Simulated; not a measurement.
# Ba2Rh2F8, r2SCAN: a self-consistent calculation at fixed positions

Program: an electronic-structure code (development build), plane waves with its own PAW datasets. The cell is a known structure type with other elements put in, at an estimated volume. It was generated, and needn't be a real material.

## Input

Lengths are in Å, energies in eV and positions fractional. Keys for the starting density, mixing and convergence are left out.

```yaml
crystal:
  lattice:
    - [4.160453, 0.0, 0.0]
    - [2.080226, -7.248357, 0.0]
    - [0.0, 0.0, -5.809689]
  atoms:
    - { symbol: Ba, position: [0.14581, 0.70838, 0.24417] }
    - { symbol: Ba, position: [0.85419, 0.29162, 0.74417] }
    - { symbol: Rh, position: [0.41216, 0.17568, 0.2805] }
    - { symbol: Rh, position: [0.58784, 0.82432, 0.7805] }
    - { symbol: F, position: [0.302, 0.396, 0.4826] }
    - { symbol: F, position: [0.698, 0.604, 0.9826] }
    - { symbol: F, position: [0.3329, 0.3342, 0.0107] }
    - { symbol: F, position: [0.6671, 0.6658, 0.5107] }
    - { symbol: F, position: [0.5243, 0.9514, 0.0939] }
    - { symbol: F, position: [0.4757, 0.0486, 0.5939] }
    - { symbol: F, position: [0.9202, 0.1596, 0.2853] }
    - { symbol: F, position: [0.0798, 0.8404, 0.7853] }
kpoints:
  mp_grid: { grid: [5, 3, 3], shift: [0.5, 0.0, 0.5] }
magnetization:
  spin_polarized: false
scf:
  occupations: { method: fermi_dirac }
  lower_state_search: "off"
hamiltonian:
  pseudopotentials: { kind: paw }
  xc: r2scan
basis:
  ecutwfc: 500
```

## Result

- Free energy: -31246.3989 eV per cell, -2603.8666 eV per atom (its zero depends on the PAW datasets)
- Energy extrapolated to zero smearing: -31246.3452 eV per cell
- Valence electrons: 110
- k-points at the start of the run: 16
- Spin: not polarised

Electrons near each atom are the smooth valence density's integral over a sphere (radii in Å: Ba 1.40, Rh 1.40, F 0.96). The spheres may overlap, only waves up to 11 Å⁻¹ are summed, and the values aren't ionic charges.

| Atom | Electrons |
|---|---|
| Ba 1 | 7.33 |
| Ba 2 | 7.33 |
| Rh 3 | 16.71 |
| Rh 4 | 16.71 |
| F 5 | 6.78 |
| F 6 | 6.78 |
| F 7 | 6.79 |
| F 8 | 6.79 |
| F 9 | 6.80 |
| F 10 | 6.80 |
| F 11 | 6.75 |
| F 12 | 6.75 |

Long-wave Fourier components of the smooth valence density, as its integral over the cell times exp(-iG·r), in electrons:

| h k l | d, Å | Re | Im |
|---|---|---|---|
| 0 1 0 | 7.248 | 12.4 | 0.00 |
| 0 1 1 | 4.533 | -22.4 | 7.32 |
| 0 1 -1 | 4.533 | 22.4 | 7.32 |
| 1 0 0 | 3.999 | -26.9 | 0.00 |
| 1 1 0 | 3.999 | -26.9 | 0.00 |
| 0 2 0 | 3.624 | -20.5 | 0.00 |
| 1 1 1 | 3.294 | 13.6 | -3.16 |
| 1 1 -1 | 3.294 | -13.6 | -3.16 |
| 1 0 1 | 3.294 | -13.6 | 3.16 |
| 1 0 -1 | 3.294 | 13.6 | 3.16 |
| 1 2 0 | 3.153 | 6.33 | 0.00 |
| 1 -1 0 | 3.153 | 6.33 | 0.00 |
| 0 2 1 | 3.075 | -25.3 | 9.80 |
| 0 2 -1 | 3.075 | 25.3 | 9.80 |

This state isn't known to be the ground state.
